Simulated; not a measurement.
# Pd20Sr4, r2SCAN: a self-consistent calculation at fixed positions

Program: an electronic-structure code (development build), plane waves with its own PAW datasets. The cell is strained, with displaced atoms. It was generated, and needn't be a real material.

## Input

Lengths are in Å, energies in eV and positions fractional. Keys for the starting density, mixing and convergence are left out.

```yaml
crystal:
  lattice:
    - [8.33268, 4.37664, -0.117556]
    - [-2.968007, 4.706504, 0.062869]
    - [-0.147248, 0.033479, 8.79351]
  atoms:
    - { symbol: Pd, position: [0.173735, 0.499346, 0.001306] }
    - { symbol: Pd, position: [0.170201, 0.509714, 0.500032] }
    - { symbol: Pd, position: [0.670318, 0.002702, 0.0039] }
    - { symbol: Pd, position: [0.663383, 0.00188, 0.501897] }
    - { symbol: Pd, position: [0.332149, 0.997645, 0.00139] }
    - { symbol: Pd, position: [0.33353, 0.988243, 0.500616] }
    - { symbol: Pd, position: [0.834905, 0.512378, 0.991495] }
    - { symbol: Pd, position: [0.822274, 0.50368, 0.495865] }
    - { symbol: Pd, position: [0.245561, 0.751185, 0.247013] }
    - { symbol: Pd, position: [0.248288, 0.752424, 0.749896] }
    - { symbol: Pd, position: [0.750518, 0.247202, 0.245735] }
    - { symbol: Pd, position: [0.753218, 0.24685, 0.746345] }
    - { symbol: Pd, position: [0.243385, 0.232909, 0.245033] }
    - { symbol: Pd, position: [0.25483, 0.250029, 0.744107] }
    - { symbol: Pd, position: [0.750088, 0.750548, 0.252168] }
    - { symbol: Pd, position: [0.753158, 0.730851, 0.753828] }
    - { symbol: Pd, position: [0.009697, 0.507064, 0.247766] }
    - { symbol: Pd, position: [0.005329, 0.495235, 0.759577] }
    - { symbol: Pd, position: [0.504974, 0.993311, 0.246895] }
    - { symbol: Pd, position: [0.503003, 0.010146, 0.746579] }
    - { symbol: Sr, position: [0.996305, 0.999456, 0.998403] }
    - { symbol: Sr, position: [0.00041, 0.989175, 0.496479] }
    - { symbol: Sr, position: [0.504014, 0.492476, 0.006644] }
    - { symbol: Sr, position: [0.494087, 0.504523, 0.503755] }
kpoints:
  mp_grid: { grid: [2, 3, 2], shift: [0.0, 0.0, 0.5] }
magnetization:
  spin_polarized: false
scf:
  occupations: { method: fermi_dirac }
  lower_state_search: "off"
hamiltonian:
  pseudopotentials: { kind: paw }
  xc: r2scan
basis:
  ecutwfc: 500
```

## Result

- Free energy: -153943.8763 eV per cell, -6414.3282 eV per atom (its zero depends on the PAW datasets)
- Energy extrapolated to zero smearing: -153943.4809 eV per cell
- Valence electrons: 400
- k-points at the start of the run: 6
- Spin: not polarised

Electrons near each atom are the smooth valence density's integral over a sphere (radii in Å: Pd 1.40, Sr 1.40). The spheres may overlap, only waves up to 11 Å⁻¹ are summed, and the values aren't ionic charges.

| Atom | Electrons |
|---|---|
| Pd 1 | 17.35 |
| Pd 2 | 17.33 |
| Pd 3 | 17.33 |
| Pd 4 | 17.32 |
| Pd 5 | 17.32 |
| Pd 6 | 17.33 |
| Pd 7 | 17.36 |
| Pd 8 | 17.31 |
| Pd 9 | 17.42 |
| Pd 10 | 17.38 |
| Pd 11 | 17.35 |
| Pd 12 | 17.37 |
| Pd 13 | 17.29 |
| Pd 14 | 17.28 |
| Pd 15 | 17.30 |
| Pd 16 | 17.31 |
| Pd 17 | 17.35 |
| Pd 18 | 17.35 |
| Pd 19 | 17.35 |
| Pd 20 | 17.33 |
| Sr 21 | 8.04 |
| Sr 22 | 8.02 |
| Sr 23 | 8.03 |
| Sr 24 | 8.04 |

Long-wave Fourier components of the smooth valence density, as its integral over the cell times exp(-iG·r), in electrons:

| h k l | d, Å | Re | Im |
|---|---|---|---|
| 1 0 0 | 9.381 | -0.19 | -0.78 |
| 0 0 1 | 8.790 | 1.65 | -0.27 |
| 1 0 -1 | 6.492 | 3.43 | 0.69 |
| 1 0 1 | 6.339 | 2.26 | -0.31 |
| 0 1 0 | 5.546 | 0.80 | 3.68 |
| 1 -1 0 | 4.947 | -92.4 | -2.94 |
| 0 1 1 | 4.737 | 1.81 | -5.46 |
| 2 0 0 | 4.690 | -95.5 | -4.02 |
| 0 1 -1 | 4.646 | -3.81 | 2.18 |
| 1 1 0 | 4.618 | -88.6 | 1.57 |
| 0 0 2 | 4.395 | -31.6 | -2.57 |
| 1 -1 -1 | 4.371 | -1.88 | 0.56 |
| 1 -1 1 | 4.254 | 3.47 | -0.04 |
| 2 0 -1 | 4.180 | 6.04 | 1.53 |

This state isn't known to be the ground state.
